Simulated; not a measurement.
# ThH2, PBE: a self-consistent calculation at fixed positions

Program: an electronic-structure code (development build), plane waves with its own PAW datasets. The cell is strained, with displaced atoms. It was generated, and needn't be a real material.

## Input

Lengths are in Å, energies in eV and positions fractional. Keys for the starting density, mixing and convergence are left out.

```yaml
crystal:
  lattice:
    - [-2.04574, 2.045908, 2.501007]
    - [2.086196, -2.01007, 2.504771]
    - [2.068173, 2.032503, -2.471795]
  atoms:
    - { symbol: Th, position: [0.084004, 0.060102, 0.087565] }
    - { symbol: H, position: [0.773173, 0.305932, 0.62645] }
    - { symbol: H, position: [0.20569, 0.713878, 0.506061] }
kpoints:
  mp_grid: { grid: [6, 6, 6], shift: [0.5, 0.5, 0.0] }
magnetization:
  spin_polarized: false
scf:
  occupations: { method: fermi_dirac }
  lower_state_search: "off"
hamiltonian:
  pseudopotentials: { kind: paw }
  xc: pbe
basis:
  ecutwfc: 420
```

## Result

- Free energy: -13266.5295 eV per cell, -4422.1765 eV per atom (its zero depends on the PAW datasets)
- Energy extrapolated to zero smearing: -13266.5102 eV per cell
- Valence electrons: 14
- k-points at the start of the run: 108
- Spin: not polarised

Electrons near each atom are the smooth valence density's integral over a sphere (radii in Å: Th 1.40, H 0.66). The spheres may overlap, only waves up to 11 Å⁻¹ are summed, and the values aren't ionic charges.

| Atom | Electrons |
|---|---|
| Th 1 | 8.53 |
| H 2 | 0.69 |
| H 3 | 0.69 |

Long-wave Fourier components of the smooth valence density, as its integral over the cell times exp(-iG·r), in electrons:

| h k l | d, Å | Re | Im |
|---|---|---|---|
| 0 1 0 | 3.222 | 3.54 | -1.54 |
| 1 0 0 | 3.184 | 3.94 | -2.08 |
| 1 0 -1 | 3.172 | 4.37 | 0.23 |
| 0 1 -1 | 3.140 | 3.88 | 0.66 |
| 0 0 1 | 2.926 | 1.89 | -1.38 |
| 1 -1 0 | 2.894 | 2.10 | -0.72 |
| 1 1 -1 | 2.502 | 1.23 | -1.43 |
| 1 -1 -1 | 2.077 | 1.94 | 0.96 |
| 1 -1 1 | 2.039 | 1.80 | -1.01 |
| 1 1 0 | 1.922 | 1.33 | -0.67 |
| 0 2 -1 | 1.894 | 1.61 | 0.08 |
| 2 0 -1 | 1.892 | 1.45 | 0.07 |
| 1 1 -2 | 1.882 | 1.31 | 0.76 |
| 0 1 1 | 1.754 | 0.66 | -0.54 |

This state isn't known to be the ground state.
